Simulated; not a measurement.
# Ba2Ag2Bi2, PBE: a self-consistent calculation at fixed positions

Program: an electronic-structure code (development build), plane waves with its own PAW datasets. The cell is strained, with displaced atoms. It was generated, and needn't be a real material.

## Input

Lengths are in Å, energies in eV and positions fractional. Keys for the starting density, mixing and convergence are left out.

```yaml
crystal:
  lattice:
    - [4.784053, 0.00357, 0.00642]
    - [-2.388935, 4.12938, -0.002925]
    - [0.011854, 0.000608, 8.798671]
  atoms:
    - { symbol: Ba, position: [0.985637, 0.97386, 0.006715] }
    - { symbol: Ba, position: [0.017897, 0.006578, 0.494009] }
    - { symbol: Ag, position: [0.330783, 0.663804, 0.248842] }
    - { symbol: Ag, position: [0.68241, 0.324895, 0.747627] }
    - { symbol: Bi, position: [0.320498, 0.677091, 0.745983] }
    - { symbol: Bi, position: [0.645702, 0.345785, 0.242173] }
kpoints:
  mp_grid: { grid: [4, 4, 2], shift: [0.0, 0.0, 0.0] }
magnetization:
  spin_polarized: false
scf:
  occupations: { method: fermi_dirac }
  lower_state_search: "off"
hamiltonian:
  pseudopotentials: { kind: paw }
  xc: pbe
basis:
  ecutwfc: 420
```

## Result

- Free energy: -51876.3014 eV per cell, -8646.0502 eV per atom (its zero depends on the PAW datasets)
- Energy extrapolated to zero smearing: -51876.2849 eV per cell
- Valence electrons: 88
- k-points at the start of the run: 20
- Spin: not polarised

Electrons near each atom are the smooth valence density's integral over a sphere (radii in Å: Ba 1.40, Ag 1.40, Bi 1.40). The spheres may overlap, only waves up to 11 Å⁻¹ are summed, and the values aren't ionic charges.

| Atom | Electrons |
|---|---|
| Ba 1 | 7.42 |
| Ba 2 | 7.41 |
| Ag 3 | 18.19 |
| Ag 4 | 18.18 |
| Bi 5 | 13.08 |
| Bi 6 | 13.11 |

Long-wave Fourier components of the smooth valence density, as the integral over the cell of the density times exp(-iG·r), in electrons:

| h k l | d, Å | Re | Im |
|---|---|---|---|
| 0 0 1 | 8.799 | 0.19 | -0.66 |
| 0 0 2 | 4.399 | -41.2 | -2.37 |
| 1 0 0 | 4.143 | -13.8 | -0.72 |
| 1 -1 0 | 4.137 | -16.1 | -1.25 |
| 0 1 0 | 4.131 | -14.6 | 0.90 |
| 1 0 1 | 3.752 | -9.35 | 3.75 |
| 1 -1 1 | 3.747 | 6.89 | -5.69 |
| 1 0 -1 | 3.745 | 9.08 | -1.16 |
| 1 -1 -1 | 3.741 | -6.71 | 4.85 |
| 0 1 1 | 3.740 | 8.27 | 2.36 |
| 0 1 -1 | 3.739 | -8.64 | -1.08 |
| 1 0 2 | 3.020 | 27.0 | 1.21 |
| 1 -1 2 | 3.017 | 27.9 | 0.51 |
| 1 0 -2 | 3.012 | 25.9 | -0.50 |

This state isn't known to be the ground state.
